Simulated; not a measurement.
# Fe4C4O12, PBE +U: a self-consistent calculation at fixed positions

Program: an electronic-structure code (development build), plane waves with its own PAW datasets. The cell matches entry 9016499 of the Crystallography Open Database, at 0.979 times its volume per atom.

## Input

Lengths are in Å, energies in eV and positions fractional. Keys for the starting density, mixing and convergence are left out.

```yaml
crystal:
  lattice:
    - [0.0, 2.50629565, 8.41991742]
    - [-2.17051173, -1.25314783, 8.41991742]
    - [2.17051173, -1.25314783, 8.41991742]
  atoms:
    - { symbol: Fe, position: [0.0, 0.0, 0.0], spin: 4.0 }
    - { symbol: Fe, position: [0.5, 0.5, 0.5], spin: 4.0 }
    - { symbol: Fe, position: [0.25, 0.25, 0.25], spin: 4.0 }
    - { symbol: Fe, position: [0.75, 0.75, 0.75], spin: 4.0 }
    - { symbol: C, position: [0.125, 0.125, 0.125] }
    - { symbol: C, position: [0.625, 0.625, 0.625] }
    - { symbol: C, position: [0.375, 0.375, 0.375] }
    - { symbol: C, position: [0.875, 0.875, 0.875] }
    - { symbol: O, position: [0.125, 0.8358, 0.4142] }
    - { symbol: O, position: [0.625, 0.3358, 0.9142] }
    - { symbol: O, position: [0.4142, 0.125, 0.8358] }
    - { symbol: O, position: [0.9142, 0.625, 0.3358] }
    - { symbol: O, position: [0.3358, 0.9142, 0.625] }
    - { symbol: O, position: [0.8358, 0.4142, 0.125] }
    - { symbol: O, position: [0.375, 0.6642, 0.0858] }
    - { symbol: O, position: [0.875, 0.1642, 0.5858] }
    - { symbol: O, position: [0.0858, 0.375, 0.6642] }
    - { symbol: O, position: [0.5858, 0.875, 0.1642] }
    - { symbol: O, position: [0.1642, 0.5858, 0.875] }
    - { symbol: O, position: [0.6642, 0.0858, 0.375] }
kpoints:
  mp_grid: { grid: [5, 5, 5], shift: [0.0, 0.0, 0.0] }
magnetization:
  spin_polarized: true
scf:
  occupations: { method: fermi_dirac, width: 0.0113 }
hamiltonian:
  pseudopotentials: { kind: paw }
  xc: pbe
  hubbard:
    projectors: all-electron-ortho-atomic
    sites: [{ species: Fe, l: d, u: 4.22, j: 0.42 }]
basis:
  ecutwfc: 420
```

## Result

- Free energy: -25714.7705 eV per cell, -1285.7385 eV per atom (its zero depends on the PAW datasets)
- Energy extrapolated to zero smearing: -25714.7705 eV per cell
- Valence electrons: 152
- k-points at the start of the run: 63 (the crystal's symmetry wasn't imposed)
- Spin: collinear
- Total spin moment of the cell: about 0.0 μB

Electrons near each atom are the smooth valence density's integral over a sphere (radii in Å: Fe 1.40, C 1.06, O 0.95). The spheres may overlap, only waves up to 11 Å⁻¹ are summed, and the values aren't ionic charges. The spin moments are the program's own, from other spheres that don't overlap.

| Atom | Electrons | Spin moment, μB |
|---|---|---|
| Fe 1 | 17.50 | -0.01 |
| Fe 2 | 17.50 | -0.01 |
| Fe 3 | 17.50 | 0.01 |
| Fe 4 | 17.50 | 0.01 |
| C 5 | 6.39 | 0.00 |
| C 6 | 6.39 | 0.00 |
| C 7 | 6.39 | 0.00 |
| C 8 | 6.39 | 0.00 |
| O 9 | 6.17 | -0.01 |
| O 10 | 6.17 | -0.01 |
| O 11 | 6.17 | 0.00 |
| O 12 | 6.17 | 0.00 |
| O 13 | 6.17 | 0.01 |
| O 14 | 6.17 | 0.01 |
| O 15 | 6.17 | -0.01 |
| O 16 | 6.17 | -0.01 |
| O 17 | 6.17 | 0.00 |
| O 18 | 6.17 | 0.00 |
| O 19 | 6.17 | 0.01 |
| O 20 | 6.17 | 0.01 |

Long-wave Fourier components of the smooth valence density, as its integral over the cell times exp(-iG·r), in electrons:

| h k l | d, Å | Re | Im |
|---|---|---|---|
| 2 1 1 | 3.230 | 29.3 | 0.00 |
| 1 1 2 | 3.230 | 29.3 | 0.00 |
| 1 2 1 | 3.230 | 29.3 | 0.00 |
| 2 3 3 | 2.418 | 53.8 | 0.00 |
| 3 2 3 | 2.418 | 53.8 | 0.00 |
| 3 3 2 | 2.418 | 53.8 | 0.00 |
| 1 0 -1 | 2.171 | 23.2 | 0.00 |
| 1 -1 0 | 2.171 | 23.2 | 0.00 |
| 0 1 -1 | 2.171 | 23.2 | 0.00 |
| 4 4 4 | 2.105 | -8.60 | 0.00 |
| 1 2 3 | 1.929 | 28.1 | 0.00 |
| 1 3 2 | 1.929 | -28.1 | 0.00 |
| 3 1 2 | 1.929 | 28.1 | 0.00 |
| 3 2 1 | 1.929 | -28.1 | 0.00 |

This state isn't known to be the ground state.
